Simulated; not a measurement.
# OC2PH5, r2SCAN: a self-consistent calculation at fixed positions

Program: an electronic-structure code (development build), plane waves with its own PAW datasets. The system is an isolated atom, molecule or cluster in a periodic box.

## Input

Lengths are in Å, energies in eV and positions fractional. Keys for the starting density, mixing and convergence are left out.

```yaml
crystal:
  lattice:
    - [10.656349, 0.0, 0.0]
    - [0.0, 10.480415, 0.0]
    - [0.0, 0.0, 9.530824]
  atoms:
    - { symbol: O, position: [0.333112277, 0.569729194, 0.415063285] }
    - { symbol: C, position: [0.372402676, 0.459404873, 0.437079345] }
    - { symbol: P, position: [0.489386255, 0.431508625, 0.579420649] }
    - { symbol: C, position: [0.583430478, 0.571373551, 0.558908969] }
    - { symbol: H, position: [0.347730572, 0.380852987, 0.372450545] }
    - { symbol: H, position: [0.563020614, 0.338704194, 0.505768927] }
    - { symbol: H, position: [0.666887723, 0.565156741, 0.627549455] }
    - { symbol: H, position: [0.618718318, 0.570662982, 0.453132664] }
    - { symbol: H, position: [0.53833334, 0.661295806, 0.573751191] }
kpoints:
  mp_grid: { grid: [1, 1, 1], shift: [0.0, 0.0, 0.0] }
magnetization:
  spin_polarized: false
scf:
  occupations: { method: fermi_dirac }
  lower_state_search: "off"
hamiltonian:
  pseudopotentials: { kind: paw }
  xc: r2scan
basis:
  ecutwfc: 500
```

## Result

- Free energy: -1909.6368 eV per cell, -212.1819 eV per atom (its zero depends on the PAW datasets)
- Energy extrapolated to zero smearing: -1909.6368 eV per cell
- Valence electrons: 24
- k-points at the start of the run: 1
- Spin: not polarised

Electrons near each atom are the smooth valence density's integral over a sphere (radii in Å: O 0.95, C 1.06, P 1.39, H 0.66). The spheres may overlap, only waves up to 11 Å⁻¹ are summed, and the values aren't ionic charges.

| Atom | Electrons |
|---|---|
| O 1 | 5.88 |
| C 2 | 4.84 |
| P 3 | 5.26 |
| C 4 | 4.60 |
| H 5 | 0.92 |
| H 6 | 0.74 |
| H 7 | 0.85 |
| H 8 | 0.89 |
| H 9 | 0.89 |

Long-wave Fourier components of the smooth valence density, as its integral over the cell times exp(-iG·r), in electrons:

| h k l | d, Å | Re | Im |
|---|---|---|---|
| 1 0 0 | 10.656 | -17.0 | -5.07 |
| 0 1 0 | 10.480 | -20.1 | 1.54 |
| 0 0 1 | 9.531 | -20.0 | -0.71 |
| 1 1 0 | 7.472 | 13.7 | 4.30 |
| 1 -1 0 | 7.472 | 14.4 | 5.02 |
| 1 0 1 | 7.104 | 9.16 | 3.10 |
| 1 0 -1 | 7.104 | 19.3 | 5.01 |
| 0 1 1 | 7.051 | 17.1 | -0.57 |
| 0 1 -1 | 7.051 | 16.3 | -2.29 |
| 1 1 1 | 5.880 | -7.35 | -3.85 |
| 1 1 -1 | 5.880 | -15.8 | -2.86 |
| 1 -1 1 | 5.880 | -7.41 | -2.52 |
| 1 -1 -1 | 5.880 | -16.5 | -5.90 |
| 2 0 0 | 5.328 | 3.10 | 3.79 |

This state isn't known to be the ground state.
